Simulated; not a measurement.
# Ga4Ce2, PBE: a self-consistent calculation at fixed positions

Program: an electronic-structure code (development build), plane waves with its own PAW datasets. The cell is a known structure type with other elements put in, at an estimated volume. It was generated, and needn't be a real material.

## Input

Lengths are in Å, energies in eV and positions fractional. Keys for the starting density, mixing and convergence are left out.

```yaml
crystal:
  lattice:
    - [0.0, 4.329468, 0.0]
    - [6.988504, -2.164734, 0.0]
    - [0.0, 0.0, -4.469304]
  atoms:
    - { symbol: Ga, position: [0.0, 0.0, 0.0] }
    - { symbol: Ga, position: [0.176, 0.352, 0.5] }
    - { symbol: Ga, position: [0.824, 0.648, 0.5] }
    - { symbol: Ga, position: [0.5, 0.0, 0.5] }
    - { symbol: Ce, position: [0.351, 0.702, 0.0] }
    - { symbol: Ce, position: [0.649, 0.298, 0.0] }
kpoints:
  mp_grid: { grid: [4, 3, 4], shift: [0.0, 0.5, 0.0] }
magnetization:
  spin_polarized: false
scf:
  occupations: { method: gaussian, width: 0.0304 }
  lower_state_search: "off"
hamiltonian:
  pseudopotentials: { kind: paw }
  xc: pbe
basis:
  ecutwfc: 420
```

## Result

- Free energy: -28285.8453 eV per cell, -4714.3076 eV per atom (its zero depends on the PAW datasets)
- Energy extrapolated to zero smearing: -28285.8434 eV per cell
- Valence electrons: 76
- k-points at the start of the run: 21
- Spin: not polarised

Electrons near each atom are the smooth valence density's integral over a sphere (radii in Å: Ga 1.40, Ce 1.40). The spheres may overlap, only waves up to 11 Å⁻¹ are summed, and the values aren't ionic charges.

| Atom | Electrons |
|---|---|
| Ga 1 | 11.96 |
| Ga 2 | 11.94 |
| Ga 3 | 11.94 |
| Ga 4 | 11.90 |
| Ce 5 | 9.43 |
| Ce 6 | 9.43 |

Long-wave Fourier components of the smooth valence density, as the integral over the cell of the density times exp(-iG·r), in electrons:

| h k l | d, Å | Re | Im |
|---|---|---|---|
| 0 1 0 | 6.989 | 3.82 | 0.00 |
| 0 0 1 | 4.469 | -6.56 | 0.00 |
| 1 0 0 | 4.136 | 1.14 | 0.00 |
| 1 -1 0 | 4.136 | 1.15 | 0.00 |
| 0 1 1 | 3.765 | 8.48 | 0.00 |
| 0 1 -1 | 3.765 | 8.48 | 0.00 |
| 0 2 0 | 3.494 | 4.46 | 0.00 |
| 1 1 0 | 3.171 | -9.19 | 0.00 |
| 1 -2 0 | 3.171 | -9.20 | 0.00 |
| 1 0 1 | 3.035 | 4.63 | 0.00 |
| 1 0 -1 | 3.035 | 4.63 | 0.00 |
| 1 -1 1 | 3.035 | 4.63 | 0.00 |
| 1 -1 -1 | 3.035 | 4.63 | 0.00 |
| 0 2 1 | 2.753 | -1.42 | 0.00 |

This state isn't known to be the ground state. Spin polarisation was switched off, and a magnetic state may lie much lower.
